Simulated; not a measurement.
# NbN, PBE: a self-consistent calculation at fixed positions

Program: an electronic-structure code (development build), plane waves with its own PAW datasets. The cell matches entry 1539262 of the Crystallography Open Database, at 0.980 times its volume per atom.

## Input

Lengths are in Å, energies in eV and positions fractional. Keys for the starting density, mixing and convergence are left out.

```yaml
crystal:
  lattice:
    - [1.460292, 2.529295, 0.0]
    - [-1.460292, 2.529295, 0.0]
    - [0.0, 0.0, 2.771575]
  atoms:
    - { symbol: Nb, position: [0.3333, 0.3334, 0.5] }
    - { symbol: "N", position: [0.0, 0.0, 0.0] }
kpoints:
  mp_grid: { grid: [7, 7, 6], shift: [0.0, 0.0, 0.0] }
magnetization:
  spin_polarized: false
scf:
  occupations: { method: fermi_dirac }
  lower_state_search: "off"
hamiltonian:
  pseudopotentials: { kind: paw }
  xc: pbe
basis:
  ecutwfc: 420
```

## Result

- Free energy: -4938.4396 eV per cell, -2469.2198 eV per atom (its zero depends on the PAW datasets)
- Energy extrapolated to zero smearing: -4938.4345 eV per cell
- Valence electrons: 18
- k-points at the start of the run: 64
- Spin: not polarised

Electrons near each atom are the smooth valence density's integral over a sphere (radii in Å: Nb 1.40, N 1.02). The spheres may overlap, only waves up to 11 Å⁻¹ are summed, and the values aren't ionic charges.

| Atom | Electrons |
|---|---|
| Nb 1 | 12.01 |
| N 2 | 5.10 |

Long-wave Fourier components of the smooth valence density, as its integral over the cell times exp(-iG·r), in electrons:

| h k l | d, Å | Re | Im |
|---|---|---|---|
| 0 0 1 | 2.772 | -3.08 | 0.00 |
| 0 1 0 | 2.529 | 0.13 | -4.72 |
| 1 1 0 | 2.529 | 0.13 | 4.72 |
| 1 0 0 | 2.529 | 0.13 | -4.72 |
| 0 1 1 | 1.868 | 3.46 | 2.75 |
| 0 1 -1 | 1.868 | 3.46 | 2.75 |
| 1 0 1 | 1.868 | 3.46 | 2.76 |
| 1 0 -1 | 1.868 | 3.46 | 2.76 |
| 1 1 1 | 1.868 | 3.46 | -2.76 |
| 1 1 -1 | 1.868 | 3.46 | -2.76 |
| 1 2 0 | 1.460 | 2.64 | 0.00 |
| 1 -1 0 | 1.460 | 2.64 | 0.00 |
| 2 1 0 | 1.460 | 2.64 | 0.00 |
| 0 0 2 | 1.386 | 2.23 | 0.00 |

This state isn't known to be the ground state.
